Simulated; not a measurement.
# Ti2Ge2Er2, PBE: a self-consistent calculation at fixed positions

Program: an electronic-structure code (development build), plane waves with its own PAW datasets. The cell matches entry 1532022 of the Crystallography Open Database, at 1.047 times its volume per atom.

## Input

Lengths are in Å, energies in eV and positions fractional. Keys for the starting density, mixing and convergence are left out.

```yaml
crystal:
  lattice:
    - [4.07219339, 0.0, 0.0]
    - [0.0, 4.07219339, 0.0]
    - [0.0, 0.0, 7.65856237]
  atoms:
    - { symbol: Ti, position: [0.75, 0.25, 0.0] }
    - { symbol: Ti, position: [0.25, 0.75, 0.0] }
    - { symbol: Ge, position: [0.25, 0.25, 0.2491] }
    - { symbol: Ge, position: [0.75, 0.75, 0.7509] }
    - { symbol: Er, position: [0.25, 0.25, 0.6569] }
    - { symbol: Er, position: [0.75, 0.75, 0.3431] }
kpoints:
  mp_grid: { grid: [5, 5, 3], shift: [0.0, 0.0, 0.5] }
magnetization:
  spin_polarized: true
scf:
  occupations: { method: fermi_dirac, width: 0.0537 }
hamiltonian:
  pseudopotentials: { kind: paw }
  xc: pbe
basis:
  ecutwfc: 420
```

## Result

- Free energy: -37767.5289 eV per cell, -6294.5882 eV per atom (its zero depends on the PAW datasets)
- Energy extrapolated to zero smearing: -37767.4695 eV per cell
- Valence electrons: 96
- k-points at the start of the run: 38 (the crystal's symmetry wasn't imposed)
- Spin: collinear
- Total spin moment of the cell: about 6.2 μB

Electrons near each atom are the smooth valence density's integral over a sphere (radii in Å: Ti 1.40, Ge 1.40, Er 1.40). The spheres may overlap, only waves up to 11 Å⁻¹ are summed, and the values aren't ionic charges. The spin moments are the program's own, from other spheres that don't overlap.

| Atom | Electrons | Spin moment, μB |
|---|---|---|
| Ti 1 | 10.80 | 0.37 |
| Ti 2 | 10.80 | 0.37 |
| Ge 3 | 13.12 | -0.01 |
| Ge 4 | 13.12 | -0.01 |
| Er 5 | 19.92 | 2.61 |
| Er 6 | 19.92 | 2.61 |

Long-wave Fourier components of the smooth valence density, as its integral over the cell times exp(-iG·r), in electrons:

| h k l | d, Å | Re | Im |
|---|---|---|---|
| 0 0 1 | 7.659 | -0.26 | 0.00 |
| 0 0 2 | 3.829 | -17.8 | 0.00 |
| 0 1 1 | 3.595 | 5.43 | 0.00 |
| 0 1 -1 | 3.595 | -5.43 | 0.00 |
| 1 0 1 | 3.595 | 5.43 | 0.00 |
| 1 0 -1 | 3.595 | -5.43 | 0.00 |
| 1 1 0 | 2.880 | -33.2 | 0.01 |
| 1 -1 0 | 2.880 | 33.2 | 0.01 |
| 0 1 2 | 2.790 | -25.4 | 0.01 |
| 0 1 -2 | 2.790 | 25.4 | -0.01 |
| 1 0 2 | 2.790 | -25.4 | 0.00 |
| 1 0 -2 | 2.790 | 25.4 | 0.00 |
| 1 1 1 | 2.695 | 28.0 | 0.00 |
| 1 1 -1 | 2.695 | 28.0 | 0.00 |

This state isn't known to be the ground state. An open f shell has many self-consistent states, and a run often ends in a higher one.
